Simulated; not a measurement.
# HoSi2Ru3, PBE: a self-consistent calculation at fixed positions

Program: an electronic-structure code (development build), plane waves with its own PAW datasets. The cell is a known structure type with other elements put in, then strained and with its atoms displaced. It was generated, and needn't be a real material.

## Input

Lengths are in Å, energies in eV and positions fractional. Keys for the starting density, mixing and convergence are left out.

```yaml
crystal:
  lattice:
    - [2.920718, 5.030119, -0.03473]
    - [-2.921119, 5.03035, -0.04702]
    - [0.006784, -0.026051, 3.227244]
  atoms:
    - { symbol: Ho, position: [0.005619, 0.996524, 0.006335] }
    - { symbol: Si, position: [0.332674, 0.328396, 0.008744] }
    - { symbol: Si, position: [0.659687, 0.668879, 0.010407] }
    - { symbol: Ru, position: [0.496622, 0.498274, 0.49121] }
    - { symbol: Ru, position: [0.48845, 0.01368, 0.492804] }
    - { symbol: Ru, position: [0.988684, 0.508891, 0.536177] }
kpoints:
  mp_grid: { grid: [4, 4, 6], shift: [0.5, 0.0, 0.0] }
magnetization:
  spin_polarized: false
scf:
  occupations: { method: fermi_dirac, width: 0.0105 }
  lower_state_search: "off"
hamiltonian:
  pseudopotentials: { kind: paw }
  xc: pbe
basis:
  ecutwfc: 420
```

## Result

- Free energy: -30227.0667 eV per cell, -5037.8445 eV per atom (its zero depends on the PAW datasets)
- Energy extrapolated to zero smearing: -30227.0571 eV per cell
- Valence electrons: 77
- k-points at the start of the run: 48
- Spin: not polarised

Electrons near each atom are the smooth valence density's integral over a sphere (radii in Å: Ho 1.40, Si 1.40, Ru 1.40). The spheres may overlap, only waves up to 11 Å⁻¹ are summed, and the values aren't ionic charges.

| Atom | Electrons |
|---|---|
| Ho 1 | 18.89 |
| Si 2 | 4.52 |
| Si 3 | 4.40 |
| Ru 4 | 15.54 |
| Ru 5 | 15.57 |
| Ru 6 | 15.51 |

Long-wave Fourier components of the smooth valence density, as its integral over the cell times exp(-iG·r), in electrons:

| h k l | d, Å | Re | Im |
|---|---|---|---|
| 0 1 0 | 5.052 | 1.75 | -0.19 |
| 1 0 0 | 5.052 | 1.59 | -0.99 |
| 1 1 0 | 5.030 | 1.68 | 0.08 |
| 0 0 1 | 3.227 | -13.8 | 0.55 |
| 1 -1 0 | 2.921 | 5.89 | -3.37 |
| 1 2 0 | 2.908 | 5.73 | 0.37 |
| 2 1 0 | 2.908 | 5.71 | -1.32 |
| 1 1 -1 | 2.736 | 20.5 | 2.10 |
| 0 1 -1 | 2.734 | 20.7 | 3.02 |
| 1 0 -1 | 2.725 | 21.0 | -2.72 |
| 1 0 1 | 2.714 | 20.6 | 2.21 |
| 0 1 1 | 2.705 | 20.2 | -1.72 |
| 1 1 1 | 2.696 | 20.3 | -2.98 |
| 0 2 0 | 2.526 | 35.1 | -1.64 |

This state isn't known to be the ground state.
